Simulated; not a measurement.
# P2Ir2Ca, a composed functional: a self-consistent calculation at fixed positions

Program: an electronic-structure code (development build), plane waves with its own PAW datasets. The cell is a known structure type with other elements put in, at an estimated volume. It was generated, and needn't be a real material.

## Input

Lengths are in Å, energies in eV and positions fractional. Keys for the starting density, mixing and convergence are left out.

```yaml
crystal:
  lattice:
    - [0.0, 3.73926754, 0.0]
    - [3.73926754, 0.0, 0.0]
    - [1.86963377, 1.86963377, -5.95667365]
  atoms:
    - { symbol: P, position: [0.3523, 0.3523, 0.2954] }
    - { symbol: P, position: [0.6477, 0.6477, 0.7046] }
    - { symbol: Ir, position: [0.75, 0.25, 0.5], spin: 1.0 }
    - { symbol: Ir, position: [0.25, 0.75, 0.5], spin: 1.0 }
    - { symbol: Ca, position: [0.0, 0.0, 0.0] }
kpoints:
  mp_grid: { grid: [3, 3, 2], shift: [0, 0, 0] }
magnetization:
  spin_polarized: true
scf:
  occupations: { method: fermi_dirac }
hamiltonian:
  pseudopotentials: { kind: paw }
  xc: { preset: r2scan0, exx: 0.084 }
basis:
  ecutwfc: 500
```

## Result

The hybrid ran on the mesh above. Its free energy and density were then corrected to a 5×5×3 mesh, by adding the change that an r2SCAN run showed between the two meshes.

- Free energy: -27238.0266 eV per cell, -5447.6053 eV per atom (its zero depends on the PAW datasets)
- Valence electrons: 54
- k-points at the start of the run: 8
- Spin: collinear, with every site's spin moment under 0.01 μB

Electrons near each atom are the smooth valence density's integral over a sphere (radii in Å: P 1.39, Ir 1.40, Ca 1.40). The spheres may overlap, only waves up to 11 Å⁻¹ are summed, and the values aren't ionic charges.

| Atom | Electrons |
|---|---|
| P 1 | 5.79 |
| P 2 | 5.79 |
| Ir 3 | 16.91 |
| Ir 4 | 16.91 |
| Ca 5 | 8.39 |

Long-wave Fourier components of the smooth valence density, as the integral over the cell of the density times exp(-iG·r), in electrons:

| h k l | d, Å | Re | Im |
|---|---|---|---|
| 0 0 1 | 5.957 | -23.3 | 0.00 |
| 0 1 0 | 3.568 | 3.36 | 0.00 |
| 1 0 0 | 3.568 | 3.36 | 0.00 |
| 0 1 1 | 3.568 | 3.36 | 0.00 |
| 1 0 1 | 3.568 | 3.36 | 0.00 |
| 0 0 2 | 2.978 | 22.2 | 0.00 |
| 0 1 2 | 2.722 | 7.68 | 0.00 |
| 0 1 -1 | 2.722 | 7.68 | 0.00 |
| 1 0 2 | 2.722 | 7.68 | 0.00 |
| 1 0 -1 | 2.722 | 7.68 | 0.00 |
| 1 1 1 | 2.644 | -9.91 | 0.00 |
| 1 -1 0 | 2.644 | -9.90 | 0.00 |
| 1 1 0 | 2.417 | 19.6 | 0.00 |
| 1 1 2 | 2.417 | 19.6 | 0.00 |

This state isn't known to be the ground state.
